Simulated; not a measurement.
# B2Os3Lu, HSE06: a self-consistent calculation at fixed positions

Program: an electronic-structure code (development build), plane waves with its own PAW datasets. The cell is a known structure type with other elements put in, then strained and with its atoms displaced. It was generated, and needn't be a real material.

## Input

Lengths are in Å, energies in eV and positions fractional. Keys for the starting density, mixing and convergence are left out.

```yaml
crystal:
  lattice:
    - [5.46642, -0.017373, -0.005941]
    - [-2.748256, 4.765125, 0.029924]
    - [-0.003337, 0.017481, 3.096694]
  atoms:
    - { symbol: B, position: [0.330777, 0.670226, 0.977864] }
    - { symbol: B, position: [0.659921, 0.319482, 0.006168] }
    - { symbol: Os, position: [0.497884, 0.001208, 0.485359], spin: 2.0 }
    - { symbol: Os, position: [0.502469, 0.503858, 0.531376], spin: -2.0 }
    - { symbol: Os, position: [0.011699, 0.517436, 0.498695], spin: 2.0 }
    - { symbol: Lu, position: [0.996896, 0.011772, 0.991285] }
kpoints:
  mp_grid: { grid: [2, 2, 4], shift: [0, 0, 0] }
magnetization:
  spin_polarized: true
scf:
  occupations: { method: fermi_dirac }
hamiltonian:
  pseudopotentials: { kind: paw }
  xc: hse06
basis:
  ecutwfc: 420
```

## Result

The hybrid ran on the mesh above. Its free energy and density were then corrected to a 4×4×6 mesh, by adding the change that a PBE run showed between the two meshes.

- Free energy: -49203.9347 eV per cell, -8200.6558 eV per atom (its zero depends on the PAW datasets)
- Valence electrons: 79
- k-points at the start of the run: 12
- Spin: collinear
- Total spin moment of the cell: about 0.2 μB

Electrons near each atom are the smooth valence density's integral over a sphere (radii in Å: B 1.15, Os 1.40, Lu 1.40). The spheres may overlap, only waves up to 11 Å⁻¹ are summed, and the values aren't ionic charges. The spin moments are the program's own, from other spheres that don't overlap.

| Atom | Electrons | Spin moment, μB |
|---|---|---|
| B 1 | 3.33 | -0.01 |
| B 2 | 3.22 | -0.01 |
| Os 3 | 15.26 | 0.10 |
| Os 4 | 15.18 | 0.01 |
| Os 5 | 15.22 | 0.12 |
| Lu 6 | 22.88 | -0.02 |

Long-wave Fourier components of the smooth valence density, as its integral over the cell times exp(-iG·r), in electrons:

| h k l | d, Å | Re | Im |
|---|---|---|---|
| 0 1 0 | 4.756 | 6.45 | -0.03 |
| 1 -1 0 | 4.753 | 6.01 | 1.38 |
| 1 0 0 | 4.727 | 6.15 | -0.56 |
| 0 0 1 | 3.096 | -7.57 | 2.04 |
| 1 -2 0 | 2.750 | 9.83 | 3.30 |
| 1 1 0 | 2.735 | 10.2 | 0.44 |
| 2 -1 0 | 2.733 | 10.0 | 2.56 |
| 0 1 1 | 2.608 | 22.1 | -3.58 |
| 1 -1 -1 | 2.603 | 22.5 | -1.28 |
| 1 0 1 | 2.595 | 22.2 | 0.76 |
| 1 0 -1 | 2.586 | 21.8 | 0.89 |
| 1 -1 1 | 2.586 | 21.8 | 4.91 |
| 0 1 -1 | 2.582 | 22.2 | -0.77 |
| 0 2 0 | 2.378 | 33.5 | -4.14 |

This state isn't known to be the ground state.
